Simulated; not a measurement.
# SiSb3Cd2Au2, a composed functional: a self-consistent calculation at fixed positions

Program: an electronic-structure code (development build), plane waves with its own PAW datasets. The cell is a stack of two films. It was generated, and needn't be a real material.

## Input

Lengths are in Å, energies in eV and positions fractional. Keys for the starting density, mixing and convergence are left out.

```yaml
crystal:
  lattice:
    - [6.163845, -0.008317, 0.014317]
    - [-0.005881, 4.401213, 0.042018]
    - [0.016688, 0.069267, 7.388089]
  atoms:
    - { symbol: Si, position: [0.186725, 0.763105, 0.159073] }
    - { symbol: Sb, position: [0.50429, 0.205721, 0.145985] }
    - { symbol: Cd, position: [0.904902, 0.199673, 0.451057] }
    - { symbol: Cd, position: [0.410354, 0.694037, 0.762549] }
    - { symbol: Sb, position: [0.429209, 0.196095, 0.488622] }
    - { symbol: Sb, position: [0.913402, 0.704045, 0.782711] }
    - { symbol: Au, position: [0.689857, 0.706781, 0.452337] }
    - { symbol: Au, position: [0.20002, 0.235486, 0.742087] }
kpoints:
  mp_grid: { grid: [3, 4, 3], shift: [0.5, 0.5, 0.5] }
magnetization:
  spin_polarized: false
scf:
  occupations: { method: fermi_dirac }
  lower_state_search: "off"
hamiltonian:
  pseudopotentials: { kind: paw }
  xc: { exchange: { slater: 0.2, rpbe: 0.8 }, correlation: pbe }
basis:
  ecutwfc: 420
```

## Result

- Free energy: -62591.6334 eV per cell, -7823.9542 eV per atom (its zero depends on the PAW datasets)
- Energy extrapolated to zero smearing: -62591.5829 eV per cell
- Valence electrons: 127
- k-points at the start of the run: 18
- Spin: not polarised

Electrons near each atom are the smooth valence density's integral over a sphere (radii in Å: Si 1.40, Sb 1.40, Cd 1.40, Au 1.40). The spheres may overlap, only waves up to 11 Å⁻¹ are summed, and the values aren't ionic charges.

| Atom | Electrons |
|---|---|
| Si 1 | 2.77 |
| Sb 2 | 13.07 |
| Cd 3 | 18.88 |
| Cd 4 | 18.96 |
| Sb 5 | 13.49 |
| Sb 6 | 13.04 |
| Au 7 | 18.05 |
| Au 8 | 18.22 |

Long-wave Fourier components of the smooth valence density, as its integral over the cell times exp(-iG·r), in electrons:

| h k l | d, Å | Re | Im |
|---|---|---|---|
| 0 0 1 | 7.387 | -34.4 | 23.9 |
| 1 0 0 | 6.164 | -13.6 | -1.02 |
| 1 0 1 | 4.743 | 19.7 | -10.0 |
| 1 0 -1 | 4.722 | -25.9 | -24.6 |
| 0 1 0 | 4.401 | 0.60 | -9.23 |
| 0 1 1 | 3.812 | -21.9 | -0.31 |
| 0 1 -1 | 3.749 | 14.3 | 19.4 |
| 0 0 2 | 3.693 | -7.44 | 11.5 |
| 1 -1 0 | 3.586 | 18.3 | 3.14 |
| 1 1 0 | 3.577 | -15.0 | -7.33 |
| 1 1 1 | 3.242 | 15.2 | 9.14 |
| 1 -1 -1 | 3.242 | -0.38 | -23.6 |
| 1 -1 1 | 3.210 | -23.0 | 0.61 |
| 1 1 -1 | 3.197 | -5.75 | 21.2 |

This state isn't known to be the ground state.
